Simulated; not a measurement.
# W2Al2B2, PBE: a self-consistent calculation at fixed positions

Program: an electronic-structure code (development build), plane waves with its own PAW datasets. The cell is strained, with displaced atoms. It was generated, and needn't be a real material.

## Input

Lengths are in Å, energies in eV and positions fractional. Keys for the starting density, mixing and convergence are left out.

```yaml
crystal:
  lattice:
    - [3.160835, -0.033724, 0.002983]
    - [1.653656, -6.747821, -0.008745]
    - [-0.002891, -0.004567, -3.108894]
  atoms:
    - { symbol: W, position: [0.934374, 0.204044, 0.724776] }
    - { symbol: W, position: [0.108017, 0.788913, 0.263687] }
    - { symbol: Al, position: [0.314745, 0.414135, 0.281944] }
    - { symbol: Al, position: [0.736882, 0.597338, 0.774661] }
    - { symbol: B, position: [0.464608, 0.071858, 0.260155] }
    - { symbol: B, position: [0.527177, 0.955701, 0.806092] }
kpoints:
  mp_grid: { grid: [6, 3, 6], shift: [0.0, 0.5, 0.0] }
magnetization:
  spin_polarized: false
scf:
  occupations: { method: gaussian, width: 0.0111 }
  lower_state_search: "off"
hamiltonian:
  pseudopotentials: { kind: paw }
  xc: pbe
basis:
  ecutwfc: 420
```

## Result

- Free energy: -22156.5319 eV per cell, -3692.7553 eV per atom (its zero depends on the PAW datasets)
- Energy extrapolated to zero smearing: -22156.5319 eV per cell
- Valence electrons: 40
- k-points at the start of the run: 56
- Spin: not polarised

Electrons near each atom are the smooth valence density's integral over a sphere (radii in Å: W 1.40, Al 1.40, B 1.15). The spheres may overlap, only waves up to 11 Å⁻¹ are summed, and the values aren't ionic charges.

| Atom | Electrons |
|---|---|
| W 1 | 12.89 |
| W 2 | 12.80 |
| Al 3 | 3.04 |
| Al 4 | 3.05 |
| B 5 | 3.42 |
| B 6 | 3.37 |

Long-wave Fourier components of the smooth valence density, as its integral over the cell times exp(-iG·r), in electrons:

| h k l | d, Å | Re | Im |
|---|---|---|---|
| 0 1 0 | 6.730 | 7.38 | -0.13 |
| 0 2 0 | 3.365 | -11.2 | -1.16 |
| 0 0 1 | 3.109 | -1.50 | -0.17 |
| 1 1 0 | 3.091 | 7.71 | -0.99 |
| 1 0 0 | 3.062 | 9.76 | -1.78 |
| 0 1 1 | 2.825 | 11.8 | 1.05 |
| 0 1 -1 | 2.819 | -11.8 | 0.45 |
| 1 2 0 | 2.610 | -7.41 | 0.69 |
| 1 -1 0 | 2.558 | -4.76 | 0.25 |
| 0 2 1 | 2.287 | 5.24 | 0.81 |
| 0 2 -1 | 2.280 | -2.68 | 0.00 |
| 0 3 0 | 2.243 | -6.07 | -0.66 |
| 1 1 -1 | 2.193 | -7.55 | 0.98 |
| 1 1 1 | 2.191 | 5.50 | -0.38 |

This state isn't known to be the ground state.
